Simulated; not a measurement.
# ScCo3Si2, r2SCAN0: a self-consistent calculation at fixed positions

Program: an electronic-structure code (development build), plane waves with its own PAW datasets. The cell is a known structure type with other elements put in, then strained and with its atoms displaced. It was generated, and needn't be a real material.

## Input

Lengths are in Å, energies in eV and positions fractional. Keys for the starting density, mixing and convergence are left out.

```yaml
crystal:
  lattice:
    - [5.376872, 0.010896, 0.114819]
    - [-2.679, 4.604383, 0.201185]
    - [0.069915, 0.181822, 3.188457]
  atoms:
    - { symbol: Sc, position: [0.011631, 0.016366, 0.001345] }
    - { symbol: Co, position: [0.499847, 0.012479, 0.482322] }
    - { symbol: Co, position: [0.489267, 0.511051, 0.487314] }
    - { symbol: Co, position: [0.002452, 0.500887, 0.47369] }
    - { symbol: Si, position: [0.330738, 0.663208, 0.018979] }
    - { symbol: Si, position: [0.664664, 0.344845, 0.994908] }
kpoints:
  mp_grid: { grid: [2, 3, 4], shift: [0, 0, 0] }
magnetization:
  spin_polarized: false
scf:
  occupations: { method: fermi_dirac }
hamiltonian:
  pseudopotentials: { kind: paw }
  xc: r2scan0
basis:
  ecutwfc: 500
```

## Result

The hybrid ran on the mesh above. Its free energy and density were then corrected to a 4×4×6 mesh, by adding the change that an r2SCAN run showed between the two meshes.

- Free energy: -18804.1191 eV per cell, -3134.0198 eV per atom (its zero depends on the PAW datasets)
- Valence electrons: 70
- k-points at the start of the run: 14
- Spin: not polarised

Electrons near each atom are the smooth valence density's integral over a sphere (radii in Å: Sc 1.40, Co 1.39, Si 1.40). The spheres may overlap, only waves up to 11 Å⁻¹ are summed, and the values aren't ionic charges.

| Atom | Electrons |
|---|---|
| Sc 1 | 9.27 |
| Co 2 | 17.39 |
| Co 3 | 17.50 |
| Co 4 | 17.45 |
| Si 5 | 4.52 |
| Si 6 | 4.25 |

Long-wave Fourier components of the smooth valence density, as its integral over the cell times exp(-iG·r), in electrons:

| h k l | d, Å | Re | Im |
|---|---|---|---|
| 1 0 0 | 4.637 | -8.96 | -1.91 |
| 1 -1 0 | 4.636 | -8.88 | 1.18 |
| 0 1 0 | 4.588 | -9.20 | -0.84 |
| 0 0 1 | 3.171 | -29.9 | -4.88 |
| 0 1 1 | 2.758 | 16.9 | 1.10 |
| 1 0 1 | 2.740 | 16.8 | 0.89 |
| 2 -1 0 | 2.687 | -4.79 | -1.35 |
| 1 1 0 | 2.658 | -5.08 | 0.20 |
| 1 -2 0 | 2.658 | -4.70 | -3.58 |
| 1 -1 -1 | 2.642 | 16.4 | -3.01 |
| 1 -1 1 | 2.594 | 16.5 | 1.66 |
| 1 0 -1 | 2.510 | 16.3 | 0.28 |
| 0 1 -1 | 2.481 | 15.7 | -2.00 |
| 2 0 0 | 2.319 | 36.6 | 0.42 |

This state isn't known to be the ground state.
